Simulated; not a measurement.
# ClYb3In, r2SCAN: a self-consistent calculation at fixed positions

Program: an electronic-structure code (development build), plane waves with its own PAW datasets. The cell is a known structure type with other elements put in, at an estimated volume. It was generated, and needn't be a real material.

## Input

Lengths are in Å, energies in eV and positions fractional. Keys for the starting density, mixing and convergence are left out.

```yaml
crystal:
  lattice:
    - [5.015564, 0.0, 0.0]
    - [0.0, 5.015564, 0.0]
    - [0.0, 0.0, 5.015564]
  atoms:
    - { symbol: Cl, position: [0.5, 0.5, 0.5] }
    - { symbol: Yb, position: [0.5, 0.5, 0.0] }
    - { symbol: Yb, position: [0.0, 0.5, 0.5] }
    - { symbol: Yb, position: [0.5, 0.0, 0.5] }
    - { symbol: In, position: [0.0, 0.0, 0.0] }
kpoints:
  mp_grid: { grid: [4, 4, 4], shift: [0.0, 0.0, 0.0] }
magnetization:
  spin_polarized: false
scf:
  occupations: { method: fermi_dirac, width: 0.109 }
  lower_state_search: "off"
hamiltonian:
  pseudopotentials: { kind: paw }
  xc: r2scan
basis:
  ecutwfc: 500
```

## Result

- Free energy: -48116.8968 eV per cell, -9623.3794 eV per atom (its zero depends on the PAW datasets)
- Energy extrapolated to zero smearing: -48116.7915 eV per cell
- Valence electrons: 92
- k-points at the start of the run: 10
- Spin: not polarised

Electrons near each atom are the smooth valence density's integral over a sphere (radii in Å: Cl 1.28, Yb 1.40, In 1.40). The spheres may overlap, only waves up to 11 Å⁻¹ are summed, and the values aren't ionic charges.

| Atom | Electrons |
|---|---|
| Cl 1 | 6.69 |
| Yb 2 | 22.18 |
| Yb 3 | 22.18 |
| Yb 4 | 22.18 |
| In 5 | 11.43 |

Long-wave Fourier components of the smooth valence density, as its integral over the cell times exp(-iG·r), in electrons:

| h k l | d, Å | Re | Im |
|---|---|---|---|
| 0 0 1 | 5.016 | -15.2 | 0.00 |
| 0 1 0 | 5.016 | -15.2 | 0.00 |
| 1 0 0 | 5.016 | -15.2 | 0.00 |
| 0 1 1 | 3.546 | -5.10 | 0.00 |
| 0 1 -1 | 3.546 | -5.10 | 0.00 |
| 1 0 1 | 3.546 | -5.10 | 0.00 |
| 1 0 -1 | 3.546 | -5.10 | 0.00 |
| 1 1 0 | 3.546 | -5.10 | 0.00 |
| 1 -1 0 | 3.546 | -5.10 | 0.00 |
| 1 1 1 | 2.896 | 52.3 | 0.00 |
| 1 1 -1 | 2.896 | 52.3 | 0.00 |
| 1 -1 1 | 2.896 | 52.3 | 0.00 |
| 1 -1 -1 | 2.896 | 52.3 | 0.00 |
| 0 0 2 | 2.508 | 52.7 | 0.00 |

This state isn't known to be the ground state.
